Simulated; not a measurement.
# Li4O8Cr4, a composed functional +U: a self-consistent calculation at fixed positions

Program: an electronic-structure code (development build), plane waves with its own PAW datasets. The cell is a known structure type with other elements put in, at an estimated volume. It was generated, and needn't be a real material.

## Input

Lengths are in Å, energies in eV and positions fractional. Keys for the starting density, mixing and convergence are left out.

```yaml
crystal:
  lattice:
    - [5.170012, 0.0, 0.0]
    - [0.0, 6.101477, 0.0]
    - [0.0, 0.0, 4.796277]
  atoms:
    - { symbol: Li, position: [0.418, 0.128, 0.51] }
    - { symbol: Li, position: [0.582, 0.872, 0.01] }
    - { symbol: Li, position: [0.082, 0.628, 0.01] }
    - { symbol: Li, position: [0.918, 0.372, 0.51] }
    - { symbol: O, position: [0.0682, 0.1117, 0.3695] }
    - { symbol: O, position: [0.9318, 0.8883, 0.8695] }
    - { symbol: O, position: [0.4318, 0.6117, 0.8695] }
    - { symbol: O, position: [0.5682, 0.3883, 0.3695] }
    - { symbol: Cr, position: [0.08226, 0.12627, 0.0], spin: 3.0 }
    - { symbol: Cr, position: [0.91774, 0.87373, 0.5], spin: 3.0 }
    - { symbol: Cr, position: [0.41774, 0.62627, 0.5], spin: 3.0 }
    - { symbol: Cr, position: [0.58226, 0.37373, 0.0], spin: 3.0 }
    - { symbol: O, position: [0.4069, 0.1376, 0.8937] }
    - { symbol: O, position: [0.5931, 0.8624, 0.3937] }
    - { symbol: O, position: [0.0931, 0.6376, 0.3937] }
    - { symbol: O, position: [0.9069, 0.3624, 0.8937] }
kpoints:
  mp_grid: { grid: [4, 3, 4], shift: [0.0, 0.5, 0.0] }
magnetization:
  spin_polarized: true
scf:
  occupations: { method: methfessel_paxton, width: 0.0252 }
hamiltonian:
  pseudopotentials: { kind: paw }
  xc: { exchange: rpw86, correlation: pbe }
  hubbard:
    projectors: all-electron-ortho-atomic
    sites: [{ species: Cr, l: d, u_eff: 3.15 }]
basis:
  ecutwfc: 420
```

## Result

- Free energy: -19010.6789 eV per cell, -1188.1674 eV per atom (its zero depends on the PAW datasets)
- Energy extrapolated to zero smearing: -19010.6790 eV per cell
- Valence electrons: 116
- k-points at the start of the run: 18
- Spin: collinear
- Total spin moment of the cell: about 12.0 μB

Electrons near each atom are the smooth valence density's integral over a sphere (radii in Å: Li 1.40, O 0.95, Cr 1.40). The spheres may overlap, only waves up to 11 Å⁻¹ are summed, and the values aren't ionic charges. The spin moments are the program's own, from other spheres that don't overlap.

| Atom | Electrons | Spin moment, μB |
|---|---|---|
| Li 1 | 4.16 | 0.01 |
| Li 2 | 4.16 | 0.01 |
| Li 3 | 4.16 | 0.01 |
| Li 4 | 4.16 | 0.01 |
| O 5 | 5.90 | 0.02 |
| O 6 | 5.90 | 0.02 |
| O 7 | 5.90 | 0.02 |
| O 8 | 5.90 | 0.02 |
| Cr 9 | 15.39 | 2.17 |
| Cr 10 | 15.39 | 2.17 |
| Cr 11 | 15.39 | 2.17 |
| Cr 12 | 15.39 | 2.17 |
| O 13 | 5.90 | -0.01 |
| O 14 | 5.90 | -0.01 |
| O 15 | 5.90 | -0.01 |
| O 16 | 5.90 | -0.01 |

Long-wave Fourier components of the smooth valence density, as the integral over the cell of the density times exp(-iG·r), in electrons:

| h k l | d, Å | Re | Im |
|---|---|---|---|
| 1 1 0 | 3.944 | 24.1 | 0.00 |
| 1 -1 0 | 3.944 | 24.1 | 0.00 |
| 0 1 1 | 3.771 | 0.29 | -27.1 |
| 0 1 -1 | 3.771 | -0.29 | -27.1 |
| 0 2 0 | 3.051 | -0.73 | 0.00 |
| 1 1 1 | 3.046 | -0.06 | -11.6 |
| 1 1 -1 | 3.046 | 0.06 | -11.6 |
| 1 -1 1 | 3.046 | -0.06 | -11.6 |
| 1 -1 -1 | 3.046 | 0.06 | -11.6 |
| 1 2 0 | 2.627 | -36.2 | 0.00 |
| 1 -2 0 | 2.627 | 36.2 | 0.00 |
| 2 0 0 | 2.585 | 37.9 | 0.00 |
| 0 0 2 | 2.398 | 41.0 | 29.4 |
| 2 1 0 | 2.380 | -11.8 | 0.00 |

This state isn't known to be the ground state.
